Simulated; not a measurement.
# Ag4Na2, r2SCAN: a self-consistent calculation at fixed positions

Program: an electronic-structure code (development build), plane waves with its own PAW datasets. The cell is strained, with displaced atoms. It was generated, and needn't be a real material.

## Input

Lengths are in Å, energies in eV and positions fractional. Keys for the starting density, mixing and convergence are left out.

```yaml
crystal:
  lattice:
    - [0.009786, 4.014861, 4.105086]
    - [3.982698, 0.019626, 4.095245]
    - [4.019611, 4.041934, -0.017287]
  atoms:
    - { symbol: Ag, position: [0.634711, 0.61987, 0.641803] }
    - { symbol: Ag, position: [0.121851, 0.635423, 0.631639] }
    - { symbol: Ag, position: [0.604082, 0.648354, 0.100516] }
    - { symbol: Ag, position: [0.644237, 0.056238, 0.67374] }
    - { symbol: Na, position: [0.983667, 0.030296, 0.954232] }
    - { symbol: Na, position: [0.226762, 0.271262, 0.237358] }
kpoints:
  mp_grid: { grid: [4, 4, 4], shift: [0.5, 0.5, 0.0] }
magnetization:
  spin_polarized: false
scf:
  occupations: { method: fermi_dirac }
  lower_state_search: "off"
hamiltonian:
  pseudopotentials: { kind: paw }
  xc: r2scan
basis:
  ecutwfc: 500
```

## Result

- Free energy: -33392.4347 eV per cell, -5565.4058 eV per atom (its zero depends on the PAW datasets)
- Energy extrapolated to zero smearing: -33392.4035 eV per cell
- Valence electrons: 94
- k-points at the start of the run: 32
- Spin: not polarised

Electrons near each atom are the smooth valence density's integral over a sphere (radii in Å: Ag 1.40, Na 1.40). The spheres may overlap, only waves up to 11 Å⁻¹ are summed, and the values aren't ionic charges.

| Atom | Electrons |
|---|---|
| Ag 1 | 18.11 |
| Ag 2 | 18.10 |
| Ag 3 | 18.17 |
| Ag 4 | 18.23 |
| Na 5 | 8.27 |
| Na 6 | 8.24 |

Long-wave Fourier components of the smooth valence density, as its integral over the cell times exp(-iG·r), in electrons:

| h k l | d, Å | Re | Im |
|---|---|---|---|
| 0 0 1 | 4.697 | -7.30 | 23.4 |
| 1 1 1 | 4.670 | -13.5 | -15.4 |
| 1 0 0 | 4.654 | -12.7 | 16.2 |
| 0 1 0 | 4.639 | -10.1 | 21.0 |
| 1 1 0 | 4.109 | -4.62 | -1.48 |
| 1 0 1 | 4.018 | -13.0 | 2.10 |
| 0 1 1 | 3.996 | -4.69 | 1.11 |
| 0 1 -1 | 2.875 | 15.8 | -7.59 |
| 1 0 -1 | 2.874 | 12.7 | 1.56 |
| 2 1 1 | 2.870 | 12.3 | 8.52 |
| 1 2 1 | 2.855 | 14.1 | -6.07 |
| 1 1 2 | 2.850 | 12.4 | -1.64 |
| 1 -1 0 | 2.817 | 13.8 | 11.1 |
| 1 1 -1 | 2.475 | 21.4 | -19.5 |

This state isn't known to be the ground state.
